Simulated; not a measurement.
# Nb2Cl6, r2SCAN: a self-consistent calculation at fixed positions

Program: an electronic-structure code (development build), plane waves with its own PAW datasets. The cell is a known structure type with other elements put in, at an estimated volume. It was generated, and needn't be a real material.

## Input

Lengths are in Å, energies in eV and positions fractional. Keys for the starting density, mixing and convergence are left out.

```yaml
crystal:
  lattice:
    - [3.596217, 6.228829, 0.0]
    - [-3.596217, 6.228829, 0.0]
    - [0.0, 0.0, 4.081789]
  atoms:
    - { symbol: Nb, position: [0.3333, 0.3334, 0.25] }
    - { symbol: Nb, position: [0.6666, 0.6667, 0.75] }
    - { symbol: Cl, position: [0.3882, 0.9136, 0.25] }
    - { symbol: Cl, position: [0.0864, 0.3018, 0.75] }
    - { symbol: Cl, position: [0.6982, 0.3882, 0.25] }
    - { symbol: Cl, position: [0.6118, 0.0864, 0.75] }
    - { symbol: Cl, position: [0.9136, 0.6982, 0.25] }
    - { symbol: Cl, position: [0.3018, 0.6118, 0.75] }
kpoints:
  mp_grid: { grid: [3, 3, 5], shift: [0.0, 0.0, 0.5] }
magnetization:
  spin_polarized: false
scf:
  occupations: { method: fermi_dirac }
  lower_state_search: "off"
hamiltonian:
  pseudopotentials: { kind: paw }
  xc: r2scan
basis:
  ecutwfc: 500
```

## Result

- Free energy: -15635.2762 eV per cell, -1954.4095 eV per atom (its zero depends on the PAW datasets)
- Energy extrapolated to zero smearing: -15635.1103 eV per cell
- Valence electrons: 68
- k-points at the start of the run: 15
- Spin: not polarised

Electrons near each atom are the smooth valence density's integral over a sphere (radii in Å: Nb 1.40, Cl 1.28). The spheres may overlap, only waves up to 11 Å⁻¹ are summed, and the values aren't ionic charges.

| Atom | Electrons |
|---|---|
| Nb 1 | 10.80 |
| Nb 2 | 10.80 |
| Cl 3 | 6.20 |
| Cl 4 | 6.20 |
| Cl 5 | 6.20 |
| Cl 6 | 6.20 |
| Cl 7 | 6.20 |
| Cl 8 | 6.20 |

Long-wave Fourier components of the smooth valence density, as the integral over the cell of the density times exp(-iG·r), in electrons:

| h k l | d, Å | Re | Im |
|---|---|---|---|
| 1 0 0 | 6.229 | -13.4 | 0.00 |
| 0 1 0 | 6.229 | -13.4 | 0.00 |
| 1 1 0 | 6.229 | -13.3 | 0.00 |
| 1 -1 0 | 3.596 | 6.01 | 0.01 |
| 1 2 0 | 3.596 | 6.01 | -0.01 |
| 2 1 0 | 3.596 | 6.01 | 0.01 |
| 0 1 1 | 3.414 | -6.30 | 0.00 |
| 0 1 -1 | 3.414 | 6.30 | 0.00 |
| 1 0 1 | 3.414 | -6.30 | 0.00 |
| 1 0 -1 | 3.414 | 6.30 | 0.00 |
| 1 1 1 | 3.414 | 6.30 | 0.00 |
| 1 1 -1 | 3.414 | -6.30 | 0.00 |
| 2 0 0 | 3.114 | -7.99 | 0.00 |
| 0 2 0 | 3.114 | -7.99 | 0.00 |

This state isn't known to be the ground state.
